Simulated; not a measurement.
# Bi2Cl4Cu2S2, PBE0: a self-consistent calculation at fixed positions

Program: an electronic-structure code (development build), plane waves with its own PAW datasets. The cell is strained, with displaced atoms. It was generated, and needn't be a real material.

## Input

Lengths are in Å, energies in eV and positions fractional. Keys for the starting density, mixing and convergence are left out.

```yaml
crystal:
  lattice:
    - [3.880301, -0.066242, -0.007515]
    - [2.046848, -6.266507, 0.024928]
    - [0.016277, 0.038575, -8.404263]
  atoms:
    - { symbol: Bi, position: [0.242476, 0.439241, 0.754877] }
    - { symbol: Bi, position: [0.696071, 0.621841, 0.246984] }
    - { symbol: Cl, position: [0.34994, 0.299908, 0.424192] }
    - { symbol: Cl, position: [0.61376, 0.687164, 0.929638] }
    - { symbol: Cl, position: [0.636802, 0.732969, 0.545859] }
    - { symbol: Cl, position: [0.344662, 0.336012, 0.050321] }
    - { symbol: Cu, position: [0.064573, 0.976605, 0.491141] }
    - { symbol: Cu, position: [0.004545, 0.989801, 0.021385] }
    - { symbol: S, position: [0.932555, 0.110951, 0.755587] }
    - { symbol: S, position: [0.114468, 0.848229, 0.229588] }
kpoints:
  mp_grid: { grid: [3, 2, 1], shift: [0, 0, 0] }
magnetization:
  spin_polarized: false
scf:
  occupations: { method: fermi_dirac }
hamiltonian:
  pseudopotentials: { kind: paw }
  xc: pbe0
basis:
  ecutwfc: 420
```

## Result

The hybrid ran on the mesh above. Its free energy and density were then corrected to a 5×3×2 mesh, by adding the change that a PBE run showed between the two meshes.

- Free energy: -44174.0214 eV per cell, -4417.4021 eV per atom (its zero depends on the PAW datasets)
- Valence electrons: 108
- k-points at the start of the run: 4
- Spin: not polarised

Electrons near each atom are the smooth valence density's integral over a sphere (radii in Å: Bi 1.40, Cl 1.28, Cu 1.40, S 1.32). The spheres may overlap, only waves up to 11 Å⁻¹ are summed, and the values aren't ionic charges.

| Atom | Electrons |
|---|---|
| Bi 1 | 12.55 |
| Bi 2 | 12.86 |
| Cl 3 | 6.22 |
| Cl 4 | 6.30 |
| Cl 5 | 6.31 |
| Cl 6 | 6.28 |
| Cu 7 | 18.50 |
| Cu 8 | 18.78 |
| S 9 | 5.31 |
| S 10 | 5.97 |

Long-wave Fourier components of the smooth valence density, as its integral over the cell times exp(-iG·r), in electrons:

| h k l | d, Å | Re | Im |
|---|---|---|---|
| 0 0 1 | 8.404 | 1.42 | -3.79 |
| 0 1 0 | 6.231 | 13.5 | 9.06 |
| 0 1 -1 | 5.027 | -13.9 | 2.55 |
| 0 1 1 | 4.983 | 8.73 | -5.47 |
| 0 0 2 | 4.202 | 17.9 | -0.75 |
| 1 1 0 | 3.740 | 21.2 | -3.46 |
| 1 0 0 | 3.668 | 22.1 | -9.12 |
| 0 1 -2 | 3.499 | 35.0 | 4.38 |
| 0 1 2 | 3.469 | 38.3 | -3.15 |
| 1 1 1 | 3.418 | -6.65 | 1.89 |
| 1 1 -1 | 3.415 | 12.1 | 7.20 |
| 1 0 1 | 3.370 | 9.76 | 5.09 |
| 1 0 -1 | 3.353 | -7.35 | 3.85 |
| 0 2 0 | 3.115 | 23.8 | 5.62 |

This state isn't known to be the ground state.
